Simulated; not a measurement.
# PdO2H4Cl3, PBE: a self-consistent calculation at fixed positions

Program: an electronic-structure code (development build), plane waves with its own PAW datasets. The system is an isolated atom, molecule or cluster in a periodic box.

## Input

Lengths are in Å, energies in eV and positions fractional. Keys for the starting density, mixing and convergence are left out.

```yaml
crystal:
  lattice:
    - [12.640578, 0.0, 0.0]
    - [0.0, 13.291846, 0.0]
    - [0.0, 0.0, 12.833803]
  atoms:
    - { symbol: Pd, position: [0.525909983, 0.497776699, 0.494102958] }
    - { symbol: O, position: [0.422291249, 0.603182229, 0.519228351] }
    - { symbol: H, position: [0.43657234, 0.672710714, 0.554690328] }
    - { symbol: H, position: [0.344151889, 0.604263242, 0.508939325] }
    - { symbol: O, position: [0.557719118, 0.395823156, 0.605492602] }
    - { symbol: H, position: [0.606305309, 0.401149065, 0.661029649] }
    - { symbol: H, position: [0.51935956, 0.327289286, 0.608468947] }
    - { symbol: Cl, position: [0.617751603, 0.496272139, 0.338970351] }
    - { symbol: Cl, position: [0.655848111, 0.600521584, 0.5730581] }
    - { symbol: Cl, position: [0.394989268, 0.400739648, 0.420903173] }
kpoints:
  mp_grid: { grid: [1, 1, 1], shift: [0.0, 0.0, 0.0] }
magnetization:
  spin_polarized: false
scf:
  occupations: { method: fermi_dirac }
  lower_state_search: "off"
hamiltonian:
  pseudopotentials: { kind: paw }
  xc: pbe
basis:
  ecutwfc: 420
```

## Result

- Free energy: -11409.2941 eV per cell, -1140.9294 eV per atom (its zero depends on the PAW datasets)
- Energy extrapolated to zero smearing: -11409.1787 eV per cell
- Valence electrons: 55
- k-points at the start of the run: 1
- Spin: not polarised

Electrons near each atom are the smooth valence density's integral over a sphere (radii in Å: Pd 1.40, O 0.95, H 0.66, Cl 1.28). The spheres may overlap, only waves up to 11 Å⁻¹ are summed, and the values aren't ionic charges.

| Atom | Electrons |
|---|---|
| Pd 1 | 17.54 |
| O 2 | 5.95 |
| H 3 | 0.85 |
| H 4 | 0.96 |
| O 5 | 5.99 |
| H 6 | 1.10 |
| H 7 | 0.88 |
| Cl 8 | 6.12 |
| Cl 9 | 6.15 |
| Cl 10 | 6.18 |

Long-wave Fourier components of the smooth valence density, as its integral over the cell times exp(-iG·r), in electrons:

| h k l | d, Å | Re | Im |
|---|---|---|---|
| 0 1 0 | 13.292 | -47.2 | -0.36 |
| 0 0 1 | 12.834 | -46.6 | -0.86 |
| 1 0 0 | 12.641 | -45.0 | 7.93 |
| 0 1 1 | 9.233 | 38.6 | 1.25 |
| 0 1 -1 | 9.233 | 41.4 | -2.87 |
| 1 1 0 | 9.160 | 37.3 | -6.03 |
| 1 -1 0 | 9.160 | 40.6 | -9.15 |
| 1 0 1 | 9.006 | 36.9 | -4.47 |
| 1 0 -1 | 9.006 | 40.5 | -5.20 |
| 1 1 1 | 7.456 | -31.1 | 3.96 |
| 1 1 -1 | 7.456 | -33.2 | 4.79 |
| 1 -1 1 | 7.456 | -34.5 | 2.86 |
| 1 -1 -1 | 7.456 | -35.2 | 7.43 |
| 0 2 0 | 6.646 | 28.8 | 0.71 |

This state isn't known to be the ground state.
